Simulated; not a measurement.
# PCa3Br3, r2SCANh: a self-consistent calculation at fixed positions

Program: an electronic-structure code (development build), plane waves with its own PAW datasets. The cell is a known structure type with other elements put in, then strained and with its atoms displaced. It was generated, and needn't be a real material.

## Input

Lengths are in Å, energies in eV and positions fractional. Keys for the starting density, mixing and convergence are left out.

```yaml
crystal:
  lattice:
    - [5.829666, 0.007437, -0.029343]
    - [0.007437, 5.805862, -0.030306]
    - [-0.029343, -0.030306, 5.799356]
  atoms:
    - { symbol: P, position: [0.992591, 0.007347, 0.971684] }
    - { symbol: Ca, position: [0.529248, 0.952175, 0.95336] }
    - { symbol: Ca, position: [0.001897, 0.479834, 0.998775] }
    - { symbol: Ca, position: [0.998781, 0.018705, 0.463547] }
    - { symbol: Br, position: [0.038462, 0.475613, 0.512485] }
    - { symbol: Br, position: [0.506411, 0.961605, 0.467915] }
    - { symbol: Br, position: [0.490646, 0.515758, 0.050134] }
kpoints:
  mp_grid: { grid: [2, 2, 2], shift: [0, 0, 0] }
magnetization:
  spin_polarized: false
scf:
  occupations: { method: fermi_dirac }
hamiltonian:
  pseudopotentials: { kind: paw }
  xc: r2scanh
total_charge: -1
basis:
  ecutwfc: 500
```

## Result

The hybrid ran on the mesh above. Its free energy and density were then corrected to a 3×3×3 mesh, by adding the change that an r2SCAN run showed between the two meshes.

- Free energy: -14607.2713 eV per cell, -2086.7530 eV per atom (its zero depends on the PAW datasets)
- Valence electrons: 57
- k-points at the start of the run: 8
- Spin: not polarised

Electrons near each atom are the smooth valence density's integral over a sphere (radii in Å: P 1.39, Ca 1.40, Br 1.40). The spheres may overlap, only waves up to 11 Å⁻¹ are summed, and the values aren't ionic charges.

| Atom | Electrons |
|---|---|
| P 1 | 4.59 |
| Ca 2 | 8.57 |
| Ca 3 | 8.53 |
| Ca 4 | 8.54 |
| Br 5 | 6.24 |
| Br 6 | 6.23 |
| Br 7 | 6.25 |

Long-wave Fourier components of the smooth valence density, as its integral over the cell times exp(-iG·r), in electrons:

| h k l | d, Å | Re | Im |
|---|---|---|---|
| 1 0 0 | 5.829 | 6.78 | 0.21 |
| 0 1 0 | 5.806 | 6.33 | 1.28 |
| 0 0 1 | 5.799 | 6.40 | -1.11 |
| 1 0 -1 | 4.132 | -7.02 | 2.22 |
| 0 1 -1 | 4.124 | -7.78 | 0.82 |
| 1 1 0 | 4.119 | -7.99 | -3.07 |
| 1 -1 0 | 4.109 | -6.86 | 9.09 |
| 1 0 1 | 4.091 | -7.66 | 1.51 |
| 0 1 1 | 4.082 | -8.46 | 2.87 |
| 1 1 -1 | 3.381 | -5.16 | 2.97 |
| 1 -1 1 | 3.353 | -5.52 | -1.93 |
| 1 -1 -1 | 3.352 | -4.65 | 4.55 |
| 1 1 1 | 3.335 | -5.57 | -3.92 |
| 2 0 0 | 2.915 | 25.7 | -2.97 |

This state isn't known to be the ground state.
